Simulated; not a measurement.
# O2Bi2F2La2, r2SCAN: a self-consistent calculation at fixed positions

Program: an electronic-structure code (development build), plane waves with its own PAW datasets. The cell is a known structure type with other elements put in, at an estimated volume. It was generated, and needn't be a real material.

## Input

Lengths are in Å, energies in eV and positions fractional. Keys for the starting density, mixing and convergence are left out.

```yaml
crystal:
  lattice:
    - [2.729222, 2.729222, 0.0]
    - [2.729222, -2.729222, 0.0]
    - [0.0, 0.0, -13.839601]
  atoms:
    - { symbol: O, position: [0.25, 0.25, 0.0] }
    - { symbol: O, position: [0.75, 0.75, 0.0] }
    - { symbol: Bi, position: [0.25, 0.75, 0.9051] }
    - { symbol: Bi, position: [0.75, 0.25, 0.0949] }
    - { symbol: F, position: [0.25, 0.25, 0.5] }
    - { symbol: F, position: [0.75, 0.75, 0.5] }
    - { symbol: La, position: [0.25, 0.75, 0.5994] }
    - { symbol: La, position: [0.75, 0.25, 0.4006] }
kpoints:
  mp_grid: { grid: [5, 5, 2], shift: [0.5, 0.5, 0.0] }
magnetization:
  spin_polarized: false
scf:
  occupations: { method: fermi_dirac }
  lower_state_search: "off"
hamiltonian:
  pseudopotentials: { kind: paw }
  xc: r2scan
basis:
  ecutwfc: 500
```

## Result

- Free energy: -40108.7773 eV per cell, -5013.5972 eV per atom (its zero depends on the PAW datasets)
- Energy extrapolated to zero smearing: -40108.7137 eV per cell
- Valence electrons: 78
- k-points at the start of the run: 12
- Spin: not polarised

Electrons near each atom are the smooth valence density's integral over a sphere (radii in Å: O 0.95, Bi 1.40, F 0.96, La 1.40). The spheres may overlap, only waves up to 11 Å⁻¹ are summed, and the values aren't ionic charges.

| Atom | Electrons |
|---|---|
| O 1 | 5.65 |
| O 2 | 5.65 |
| Bi 3 | 12.64 |
| Bi 4 | 12.64 |
| F 5 | 6.83 |
| F 6 | 6.83 |
| La 7 | 8.24 |
| La 8 | 8.24 |

Long-wave Fourier components of the smooth valence density, as its integral over the cell times exp(-iG·r), in electrons:

| h k l | d, Å | Re | Im |
|---|---|---|---|
| 0 0 1 | 13.840 | 5.14 | 0.00 |
| 0 0 2 | 6.920 | 39.7 | 0.00 |
| 0 0 3 | 4.613 | -2.63 | 0.00 |
| 0 1 1 | 3.718 | -16.6 | 0.00 |
| 0 1 -1 | 3.718 | 16.6 | 0.00 |
| 1 0 1 | 3.718 | 16.6 | 0.00 |
| 1 0 -1 | 3.718 | -16.6 | 0.00 |
| 0 0 4 | 3.460 | 0.21 | 0.00 |
| 0 1 2 | 3.371 | -7.53 | 0.00 |
| 0 1 -2 | 3.371 | 7.53 | 0.00 |
| 1 0 2 | 3.371 | 7.53 | 0.00 |
| 1 0 -2 | 3.371 | -7.53 | 0.00 |
| 0 1 3 | 2.960 | -22.6 | 0.00 |
| 0 1 -3 | 2.960 | 22.6 | 0.00 |

This state isn't known to be the ground state.
